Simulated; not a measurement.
# Pb, r2SCAN: a self-consistent calculation at fixed positions

Program: an electronic-structure code (development build), plane waves with its own PAW datasets. The system is an isolated atom, molecule or cluster in a periodic box.

## Input

Lengths are in Å, energies in eV and positions fractional. Keys for the starting density, mixing and convergence are left out.

```yaml
crystal:
  lattice:
    - [11.627102, 0.0, 0.0]
    - [0.0, 11.572622, 0.0]
    - [0.0, 0.0, 11.419278]
  atoms:
    - { symbol: Pb, position: [0.32955, 0.689831, 0.523136] }
kpoints:
  mp_grid: { grid: [1, 1, 1], shift: [0.0, 0.0, 0.0] }
magnetization:
  spin_polarized: false
scf:
  occupations: { method: fermi_dirac, width: 0.0515 }
  lower_state_search: "off"
hamiltonian:
  pseudopotentials: { kind: paw }
  xc: r2scan
basis:
  ecutwfc: 500
```

## Result

- Free energy: -11917.1335 eV per cell, -11917.1335 eV per atom (its zero depends on the PAW datasets)
- Energy extrapolated to zero smearing: -11917.0352 eV per cell
- Valence electrons: 14
- k-points at the start of the run: 1
- Spin: not polarised

Electrons near each atom are the smooth valence density's integral over a sphere (radii in Å: Pb 1.40). The spheres may overlap, only waves up to 11 Å⁻¹ are summed, and the values aren't ionic charges.

| Atom | Electrons |
|---|---|
| Pb 1 | 11.84 |

Long-wave Fourier components of the smooth valence density, as its integral over the cell times exp(-iG·r), in electrons:

| h k l | d, Å | Re | Im |
|---|---|---|---|
| 1 0 0 | 11.627 | -6.36 | -11.6 |
| 0 1 0 | 11.573 | -4.90 | 12.3 |
| 0 0 1 | 11.419 | -13.1 | 1.92 |
| 1 1 0 | 8.202 | 12.5 | -1.53 |
| 1 -1 0 | 8.202 | -8.04 | 9.69 |
| 1 0 1 | 8.147 | 7.56 | 10.0 |
| 1 0 -1 | 8.147 | 4.37 | 11.8 |
| 0 1 1 | 8.128 | 2.90 | -12.2 |
| 0 1 -1 | 8.128 | 6.28 | -10.9 |
| 1 1 1 | 6.662 | -11.5 | 3.16 |
| 1 1 -1 | 6.662 | -12.0 | -0.28 |
| 1 -1 1 | 6.662 | 6.23 | -10.2 |
| 1 -1 -1 | 6.662 | 8.91 | -8.01 |
| 2 0 0 | 5.814 | -6.19 | 9.63 |

This state isn't known to be the ground state.
